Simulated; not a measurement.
# O8B4Ni2, a composed functional: a self-consistent calculation at fixed positions

Program: an electronic-structure code (development build), plane waves with its own PAW datasets. The cell is disordered. It was generated, and needn't be a real material.

## Input

Lengths are in Å, energies in eV and positions fractional. Keys for the starting density, mixing and convergence are left out.

```yaml
crystal:
  lattice:
    - [5.223067, 0.497078, 0.496294]
    - [1.131172, 4.888663, 0.754232]
    - [0.469133, -0.359112, 4.870932]
  atoms:
    - { symbol: O, position: [0.497198, 0.214825, 0.645419] }
    - { symbol: O, position: [0.905236, 0.797371, 0.012736] }
    - { symbol: O, position: [0.909014, 0.374707, 0.974302] }
    - { symbol: O, position: [0.030635, 0.216833, 0.294515] }
    - { symbol: B, position: [0.011815, 0.838148, 0.364795] }
    - { symbol: B, position: [0.982008, 0.468826, 0.58197] }
    - { symbol: B, position: [0.869359, 0.107049, 0.69588] }
    - { symbol: B, position: [0.571605, 0.618765, 0.65933] }
    - { symbol: Ni, position: [0.309867, 0.443717, 0.043522] }
    - { symbol: Ni, position: [0.249994, 0.977639, 0.917758] }
    - { symbol: O, position: [0.352054, 0.054861, 0.422305] }
    - { symbol: O, position: [0.614924, 0.672282, 0.047107] }
    - { symbol: O, position: [0.318413, 0.538262, 0.475634] }
    - { symbol: O, position: [0.66934, 0.394474, 0.316438] }
kpoints:
  mp_grid: { grid: [4, 4, 4], shift: [0.5, 0.0, 0.5] }
magnetization:
  spin_polarized: false
scf:
  occupations: { method: fermi_dirac }
  lower_state_search: "off"
hamiltonian:
  pseudopotentials: { kind: paw }
  xc: { exchange: { b88: 0.85, pbe: 0.15 }, correlation: lda }
basis:
  ecutwfc: 420
```

## Result

- Free energy: -16966.7112 eV per cell, -1211.9079 eV per atom (its zero depends on the PAW datasets)
- Energy extrapolated to zero smearing: -16966.5468 eV per cell
- Valence electrons: 96
- k-points at the start of the run: 32
- Spin: not polarised

Electrons near each atom are the smooth valence density's integral over a sphere (radii in Å: O 0.95, B 1.15, Ni 1.38). The spheres may overlap, only waves up to 11 Å⁻¹ are summed, and the values aren't ionic charges.

| Atom | Electrons |
|---|---|
| O 1 | 5.49 |
| O 2 | 5.47 |
| O 3 | 5.51 |
| O 4 | 5.54 |
| B 5 | 2.37 |
| B 6 | 2.52 |
| B 7 | 2.38 |
| B 8 | 2.35 |
| Ni 9 | 17.33 |
| Ni 10 | 17.51 |
| O 11 | 5.42 |
| O 12 | 5.44 |
| O 13 | 5.57 |
| O 14 | 5.46 |

Long-wave Fourier components of the smooth valence density, as its integral over the cell times exp(-iG·r), in electrons:

| h k l | d, Å | Re | Im |
|---|---|---|---|
| 1 0 0 | 4.919 | -5.38 | -24.5 |
| 0 0 1 | 4.821 | 22.9 | -3.32 |
| 0 1 0 | 4.793 | -6.55 | -9.73 |
| 1 1 0 | 4.147 | 2.97 | -6.18 |
| 1 0 1 | 3.754 | 7.37 | -14.5 |
| 0 1 1 | 3.473 | -5.64 | 18.1 |
| 1 1 1 | 3.447 | 0.60 | -6.41 |
| 0 1 -1 | 3.329 | 0.65 | -4.60 |
| 1 0 -1 | 3.199 | 1.16 | -9.87 |
| 1 -1 0 | 2.994 | 10.5 | -7.50 |
| 1 1 -1 | 2.908 | -3.84 | -2.62 |
| 1 -1 1 | 2.627 | 19.0 | -5.51 |
| 2 1 0 | 2.537 | 2.86 | -7.03 |
| 1 2 0 | 2.484 | -3.88 | -21.2 |

This state isn't known to be the ground state.
